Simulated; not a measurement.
# Au4Br4, r2SCAN: a self-consistent calculation at fixed positions

Program: an electronic-structure code (development build), plane waves with its own PAW datasets. The cell matches entry 1510609 of the Crystallography Open Database, at 1.000 times its volume per atom.

## Input

Lengths are in Å, energies in eV and positions fractional. Keys for the starting density, mixing and convergence are left out.

```yaml
crystal:
  lattice:
    - [-3.470237, 3.470237, 4.626316]
    - [3.470237, -3.470237, 4.626316]
    - [3.470237, 3.470237, -4.626316]
  atoms:
    - { symbol: Au, position: [0.0, 0.0, 0.0] }
    - { symbol: Au, position: [0.0, 0.5, 0.0] }
    - { symbol: Au, position: [0.5, 0.0, 0.5] }
    - { symbol: Au, position: [0.0, 0.0, 0.5] }
    - { symbol: Br, position: [0.43, 0.18, 0.25] }
    - { symbol: Br, position: [0.18, 0.43, 0.75] }
    - { symbol: Br, position: [0.57, 0.82, 0.75] }
    - { symbol: Br, position: [0.82, 0.57, 0.25] }
kpoints:
  mp_grid: { grid: [3, 3, 4], shift: [0.5, 0.5, 0.0] }
magnetization:
  spin_polarized: false
scf:
  occupations: { method: fermi_dirac, width: 0.1491 }
  lower_state_search: "off"
hamiltonian:
  pseudopotentials: { kind: paw }
  xc: r2scan
basis:
  ecutwfc: 500
```

## Result

- Free energy: -63826.5955 eV per cell, -7978.3244 eV per atom (its zero depends on the PAW datasets)
- Energy extrapolated to zero smearing: -63826.5954 eV per cell
- Valence electrons: 104
- k-points at the start of the run: 14
- Spin: not polarised

Electrons near each atom are the smooth valence density's integral over a sphere (radii in Å: Au 1.40, Br 1.40). The spheres may overlap, only waves up to 11 Å⁻¹ are summed, and the values aren't ionic charges.

| Atom | Electrons |
|---|---|
| Au 1 | 17.86 |
| Au 2 | 17.86 |
| Au 3 | 17.86 |
| Au 4 | 17.86 |
| Br 5 | 6.23 |
| Br 6 | 6.23 |
| Br 7 | 6.23 |
| Br 8 | 6.23 |

Long-wave Fourier components of the smooth valence density, as its integral over the cell times exp(-iG·r), in electrons:

| h k l | d, Å | Re | Im |
|---|---|---|---|
| 0 1 0 | 5.552 | 27.4 | 0.00 |
| 0 1 -1 | 5.552 | -27.4 | 0.00 |
| 1 0 0 | 5.552 | 27.4 | 0.00 |
| 1 0 -1 | 5.552 | 27.4 | 0.00 |
| 1 -1 1 | 3.470 | -14.0 | 0.00 |
| 1 -1 -1 | 3.470 | 14.0 | 0.00 |
| 0 2 -1 | 3.366 | 10.4 | 0.00 |
| 1 1 0 | 3.366 | -10.4 | 0.00 |
| 1 1 -2 | 3.366 | 10.4 | 0.00 |
| 2 0 -1 | 3.366 | -10.4 | 0.00 |
| 0 1 1 | 2.943 | -25.5 | 0.00 |
| 0 1 -2 | 2.943 | 25.5 | 0.00 |
| 1 0 1 | 2.943 | 25.5 | 0.00 |
| 1 0 -2 | 2.943 | 25.5 | 0.00 |

This state isn't known to be the ground state.
